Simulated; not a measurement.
# BiAgCs2Br6, r2SCAN: a self-consistent calculation at fixed positions

Program: an electronic-structure code (development build), plane waves with its own PAW datasets. The cell is strained, with displaced atoms. It was generated, and needn't be a real material.

## Input

Lengths are in Å, energies in eV and positions fractional. Keys for the starting density, mixing and convergence are left out.

```yaml
crystal:
  lattice:
    - [-0.02854, 5.644862, 5.660184]
    - [5.635052, -0.014817, 5.646461]
    - [5.62356, 5.619647, -0.003326]
  atoms:
    - { symbol: Bi, position: [0.967038, 0.00425, 0.026216] }
    - { symbol: Ag, position: [0.508887, 0.494643, 0.488041] }
    - { symbol: Cs, position: [0.256517, 0.253652, 0.225915] }
    - { symbol: Cs, position: [0.747083, 0.747454, 0.727834] }
    - { symbol: Br, position: [0.245724, 0.763886, 0.244463] }
    - { symbol: Br, position: [0.269343, 0.742522, 0.7619] }
    - { symbol: Br, position: [0.717747, 0.239006, 0.765331] }
    - { symbol: Br, position: [0.74696, 0.254823, 0.229389] }
    - { symbol: Br, position: [0.249512, 0.24462, 0.739309] }
    - { symbol: Br, position: [0.759732, 0.73809, 0.243834] }
kpoints:
  mp_grid: { grid: [3, 3, 3], shift: [0.5, 0.0, 0.5] }
magnetization:
  spin_polarized: false
scf:
  occupations: { method: gaussian, width: 0.016 }
  lower_state_search: "off"
hamiltonian:
  pseudopotentials: { kind: paw }
  xc: r2scan
basis:
  ecutwfc: 500
```

## Result

- Free energy: -48156.6321 eV per cell, -4815.6632 eV per atom (its zero depends on the PAW datasets)
- Energy extrapolated to zero smearing: -48156.6321 eV per cell
- Valence electrons: 94
- k-points at the start of the run: 14
- Spin: not polarised

Electrons near each atom are the smooth valence density's integral over a sphere (radii in Å: Bi 1.40, Ag 1.40, Cs 1.40, Br 1.40). The spheres may overlap, only waves up to 11 Å⁻¹ are summed, and the values aren't ionic charges.

| Atom | Electrons |
|---|---|
| Bi 1 | 12.65 |
| Ag 2 | 17.87 |
| Cs 3 | 6.67 |
| Cs 4 | 6.67 |
| Br 5 | 6.10 |
| Br 6 | 6.09 |
| Br 7 | 6.11 |
| Br 8 | 6.17 |
| Br 9 | 6.09 |
| Br 10 | 6.13 |

Long-wave Fourier components of the smooth valence density, as its integral over the cell times exp(-iG·r), in electrons:

| h k l | d, Å | Re | Im |
|---|---|---|---|
| 1 0 0 | 6.545 | -6.74 | 3.26 |
| 0 1 0 | 6.524 | -4.64 | -0.90 |
| 0 0 1 | 6.507 | -2.85 | -3.12 |
| 1 1 1 | 6.502 | -3.31 | -0.67 |
| 1 1 0 | 5.655 | 26.7 | 2.36 |
| 0 1 1 | 5.644 | 26.9 | -1.88 |
| 1 0 1 | 5.639 | 27.0 | -1.79 |
| 1 -1 0 | 4.003 | 25.1 | -0.36 |
| 1 0 -1 | 4.001 | 24.3 | 2.84 |
| 2 1 1 | 3.997 | 25.1 | 0.65 |
| 0 1 -1 | 3.990 | 25.1 | -0.98 |
| 1 2 1 | 3.989 | 25.1 | 1.82 |
| 1 1 2 | 3.975 | 24.9 | 3.59 |
| 2 1 0 | 3.415 | -7.71 | 4.10 |

This state isn't known to be the ground state.
